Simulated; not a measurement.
# Cu5La, a composed functional: a self-consistent calculation at fixed positions

Program: an electronic-structure code (development build), plane waves with its own PAW datasets. The cell is a known structure type with other elements put in, at an estimated volume. It was generated, and needn't be a real material.

## Input

Lengths are in Å, energies in eV and positions fractional. Keys for the starting density, mixing and convergence are left out.

```yaml
crystal:
  lattice:
    - [0.0, 3.575679, 3.575679]
    - [3.575679, 0.0, 3.575679]
    - [3.575679, 3.575679, 0.0]
  atoms:
    - { symbol: Cu, position: [0.625, 0.625, 0.625], spin: 1.0 }
    - { symbol: Cu, position: [0.125, 0.625, 0.625], spin: 1.0 }
    - { symbol: Cu, position: [0.625, 0.625, 0.125], spin: 1.0 }
    - { symbol: Cu, position: [0.625, 0.125, 0.625], spin: 1.0 }
    - { symbol: Cu, position: [0.25, 0.25, 0.25], spin: 1.0 }
    - { symbol: La, position: [0.0, 0.0, 0.0], spin: 0.0 }
kpoints:
  mp_grid: { grid: [3, 3, 3], shift: [0, 0, 0] }
magnetization:
  spin_polarized: true
scf:
  occupations: { method: fermi_dirac, width: 0.1272 }
hamiltonian:
  pseudopotentials: { kind: paw }
  xc:
    exchange: pbe
    correlation: pbe
    exx: { coeff: 0.173, omega: 0.169 }
basis:
  ecutwfc: 420
```

## Result

The hybrid ran on the mesh above. Its free energy and density were then corrected to a 4×4×4 mesh, by adding the change that a PBE run showed between the two meshes.

- Free energy: -39375.9344 eV per cell, -6562.6557 eV per atom (its zero depends on the PAW datasets)
- Valence electrons: 106
- k-points at the start of the run: 4
- Spin: collinear, with every site's spin moment under 0.01 μB

Electrons near each atom are the smooth valence density's integral over a sphere (radii in Å: Cu 1.40, La 1.40). The spheres may overlap, only waves up to 11 Å⁻¹ are summed, and the values aren't ionic charges.

| Atom | Electrons |
|---|---|
| Cu 1 | 18.74 |
| Cu 2 | 18.74 |
| Cu 3 | 18.74 |
| Cu 4 | 18.74 |
| Cu 5 | 18.35 |
| La 6 | 8.33 |

Long-wave Fourier components of the smooth valence density, as the integral over the cell of the density times exp(-iG·r), in electrons:

| h k l | d, Å | Re | Im |
|---|---|---|---|
| 0 1 0 | 4.129 | -17.0 | 6.78 |
| 1 0 0 | 4.129 | -17.0 | 6.78 |
| 1 1 1 | 4.129 | -17.0 | -6.78 |
| 0 0 1 | 4.129 | -17.0 | 6.78 |
| 0 1 1 | 3.576 | -10.5 | 0.00 |
| 1 0 1 | 3.576 | -10.5 | 0.00 |
| 1 1 0 | 3.576 | -10.5 | 0.00 |
| 1 2 1 | 2.528 | 16.2 | 0.00 |
| 2 1 1 | 2.528 | 16.2 | 0.00 |
| 0 1 -1 | 2.528 | 16.2 | 0.00 |
| 1 0 -1 | 2.528 | 16.2 | 0.00 |
| 1 1 2 | 2.528 | 16.2 | 0.00 |
| 1 -1 0 | 2.528 | 16.2 | 0.00 |
| 0 1 2 | 2.156 | 18.9 | 29.1 |

This state isn't known to be the ground state.
